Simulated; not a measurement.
# Sb4Cu2Pr2, PBE: a self-consistent calculation at fixed positions

Program: an electronic-structure code (development build), plane waves with its own PAW datasets. The cell matches entry 1526710 of the Crystallography Open Database, at 1.009 times its volume per atom.

## Input

Lengths are in Å, energies in eV and positions fractional. Keys for the starting density, mixing and convergence are left out.

```yaml
crystal:
  lattice:
    - [4.318913, 0.0, 0.0]
    - [0.0, 4.318913, 0.0]
    - [0.0, 0.0, 10.195427]
  atoms:
    - { symbol: Sb, position: [0.25, 0.25, 0.6565] }
    - { symbol: Sb, position: [0.75, 0.75, 0.3435] }
    - { symbol: Cu, position: [0.75, 0.25, 0.0] }
    - { symbol: Cu, position: [0.25, 0.75, 0.0] }
    - { symbol: Pr, position: [0.25, 0.25, 0.2503] }
    - { symbol: Pr, position: [0.75, 0.75, 0.7497] }
    - { symbol: Sb, position: [0.75, 0.25, 0.5] }
    - { symbol: Sb, position: [0.25, 0.75, 0.5] }
kpoints:
  mp_grid: { grid: [4, 4, 2], shift: [0.0, 0.0, 0.5] }
magnetization:
  spin_polarized: false
scf:
  occupations: { method: fermi_dirac }
  lower_state_search: "off"
hamiltonian:
  pseudopotentials: { kind: paw }
  xc: pbe
basis:
  ecutwfc: 420
```

## Result

- Free energy: -53050.4105 eV per cell, -6631.3013 eV per atom (its zero depends on the PAW datasets)
- Energy extrapolated to zero smearing: -53049.9610 eV per cell
- Valence electrons: 124
- k-points at the start of the run: 6
- Spin: not polarised

Electrons near each atom are the smooth valence density's integral over a sphere (radii in Å: Sb 1.40, Cu 1.40, Pr 1.40). The spheres may overlap, only waves up to 11 Å⁻¹ are summed, and the values aren't ionic charges.

| Atom | Electrons |
|---|---|
| Sb 1 | 13.50 |
| Sb 2 | 13.50 |
| Cu 3 | 18.10 |
| Cu 4 | 18.10 |
| Pr 5 | 10.49 |
| Pr 6 | 10.49 |
| Sb 7 | 13.56 |
| Sb 8 | 13.56 |

Long-wave Fourier components of the smooth valence density, as its integral over the cell times exp(-iG·r), in electrons:

| h k l | d, Å | Re | Im |
|---|---|---|---|
| 0 0 1 | 10.195 | -7.05 | 0.00 |
| 0 0 2 | 5.098 | 30.5 | 0.00 |
| 0 1 1 | 3.977 | 2.56 | 0.00 |
| 0 1 -1 | 3.977 | -2.56 | 0.00 |
| 1 0 1 | 3.977 | 2.56 | 0.00 |
| 1 0 -1 | 3.977 | -2.56 | 0.00 |
| 0 0 3 | 3.398 | 30.7 | 0.00 |
| 0 1 2 | 3.295 | -17.3 | 0.00 |
| 0 1 -2 | 3.295 | 17.3 | 0.00 |
| 1 0 2 | 3.295 | -17.3 | 0.00 |
| 1 0 -2 | 3.295 | 17.3 | 0.00 |
| 1 1 0 | 3.054 | 17.9 | 0.00 |
| 1 -1 0 | 3.054 | -17.9 | 0.00 |
| 1 1 1 | 2.925 | 21.1 | 0.00 |

This state isn't known to be the ground state.
